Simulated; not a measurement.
# ErSe2Na, r2SCAN: a self-consistent calculation at fixed positions

Program: an electronic-structure code (development build), plane waves with its own PAW datasets. The cell is a known structure type with other elements put in, at an estimated volume. It was generated, and needn't be a real material.

## Input

Lengths are in Å, energies in eV and positions fractional. Keys for the starting density, mixing and convergence are left out.

```yaml
crystal:
  lattice:
    - [4.085602, 0.0, 0.0]
    - [-2.042801, 3.538241, 0.0]
    - [-2.042801, 1.179414, 6.856012]
  atoms:
    - { symbol: Er, position: [0.0, 0.0, 0.0] }
    - { symbol: Se, position: [0.25741, 0.74259, 0.77223] }
    - { symbol: Se, position: [0.74259, 0.25741, 0.22777] }
    - { symbol: Na, position: [0.5, 0.5, 0.5] }
kpoints:
  mp_grid: { grid: [5, 5, 3], shift: [0.0, 0.0, 0.5] }
magnetization:
  spin_polarized: false
scf:
  occupations: { method: fermi_dirac }
  lower_state_search: standard
hamiltonian:
  pseudopotentials: { kind: paw }
  xc: r2scan
basis:
  ecutwfc: 500
```

## Result

- Free energy: -24548.7760 eV per cell, -6137.1940 eV per atom (its zero depends on the PAW datasets)
- Energy extrapolated to zero smearing: -24548.5949 eV per cell
- Valence electrons: 63
- k-points at the start of the run: 24
- Spin: not polarised

Electrons near each atom are the smooth valence density's integral over a sphere (radii in Å: Er 1.40, Se 1.40, Na 1.40). The spheres may overlap, only waves up to 11 Å⁻¹ are summed, and the values aren't ionic charges.

| Atom | Electrons |
|---|---|
| Er 1 | 19.89 |
| Se 2 | 15.14 |
| Se 3 | 15.14 |
| Na 4 | 8.24 |

Long-wave Fourier components of the smooth valence density, as its integral over the cell times exp(-iG·r), in electrons:

| h k l | d, Å | Re | Im |
|---|---|---|---|
| 0 0 1 | 6.856 | 15.7 | 0.00 |
| 1 0 0 | 3.487 | 7.63 | 0.00 |
| 1 -1 -1 | 3.487 | 7.62 | 0.00 |
| 0 1 0 | 3.487 | 7.63 | 0.00 |
| 0 0 2 | 3.428 | -0.17 | 0.00 |
| 1 0 -1 | 3.346 | -0.97 | 0.00 |
| 1 -1 0 | 3.346 | -0.96 | 0.00 |
| 0 1 1 | 3.346 | -0.97 | 0.00 |
| 0 1 -1 | 2.915 | 41.9 | 0.00 |
| 1 0 1 | 2.915 | 41.9 | 0.00 |
| 1 -1 -2 | 2.915 | 41.9 | 0.00 |
| 0 1 2 | 2.683 | 2.38 | 0.00 |
| 1 0 -2 | 2.683 | 2.38 | 0.00 |
| 1 -1 1 | 2.683 | 2.37 | 0.00 |

This state isn't known to be the ground state.
